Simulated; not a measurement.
# HoTe, PBE: a self-consistent calculation at fixed positions

Program: an electronic-structure code (development build), plane waves with its own PAW datasets. The cell is a known structure type with other elements put in, then strained and with its atoms displaced. It was generated, and needn't be a real material.

## Input

Lengths are in Å, energies in eV and positions fractional. Keys for the starting density, mixing and convergence are left out.

```yaml
crystal:
  lattice:
    - [-0.001495, 3.108191, 3.138116]
    - [3.110207, 0.004514, 3.132107]
    - [3.118085, 3.11006, -0.003364]
  atoms:
    - { symbol: Ho, position: [0.99051, 0.003696, 0.001706], spin: 4.0 }
    - { symbol: Te, position: [0.497452, 0.510168, 0.507592] }
kpoints:
  mp_grid: { grid: [5, 5, 5], shift: [0.5, 0.5, 0.0] }
magnetization:
  spin_polarized: true
scf:
  occupations: { method: fermi_dirac }
hamiltonian:
  pseudopotentials: { kind: paw }
  xc: pbe
basis:
  ecutwfc: 420
```

## Result

- Free energy: -18302.3789 eV per cell, -9151.1894 eV per atom (its zero depends on the PAW datasets)
- Energy extrapolated to zero smearing: -18302.3252 eV per cell
- Valence electrons: 37
- k-points at the start of the run: 63
- Spin: collinear
- Total spin moment of the cell: about 3.3 μB

Electrons near each atom are the smooth valence density's integral over a sphere (radii in Å: Ho 1.40, Te 1.40). The spheres may overlap, only waves up to 11 Å⁻¹ are summed, and the values aren't ionic charges. The spin moments are the program's own, from other spheres that don't overlap.

| Atom | Electrons | Spin moment, μB |
|---|---|---|
| Ho 1 | 18.90 | 3.32 |
| Te 2 | 14.29 | -0.01 |

Long-wave Fourier components of the smooth valence density, as its integral over the cell times exp(-iG·r), in electrons:

| h k l | d, Å | Re | Im |
|---|---|---|---|
| 0 0 1 | 3.607 | 4.25 | 0.36 |
| 1 0 0 | 3.604 | 4.21 | 0.73 |
| 1 1 1 | 3.602 | 4.28 | 1.44 |
| 0 1 0 | 3.595 | 4.25 | 0.35 |
| 1 1 0 | 3.137 | 23.7 | 0.04 |
| 0 1 1 | 3.115 | 23.6 | -1.55 |
| 1 0 1 | 3.107 | 23.5 | 0.37 |
| 1 0 -1 | 2.214 | 17.3 | 1.18 |
| 2 1 1 | 2.208 | 17.3 | 0.36 |
| 1 2 1 | 2.207 | 17.2 | -1.05 |
| 0 1 -1 | 2.206 | 17.3 | -0.24 |
| 1 1 2 | 2.202 | 17.2 | -0.81 |
| 1 -1 0 | 2.197 | 17.2 | 1.41 |
| 2 1 0 | 1.890 | 3.31 | 1.02 |

This state isn't known to be the ground state. An open f shell has many self-consistent states, and a run often ends in a higher one.
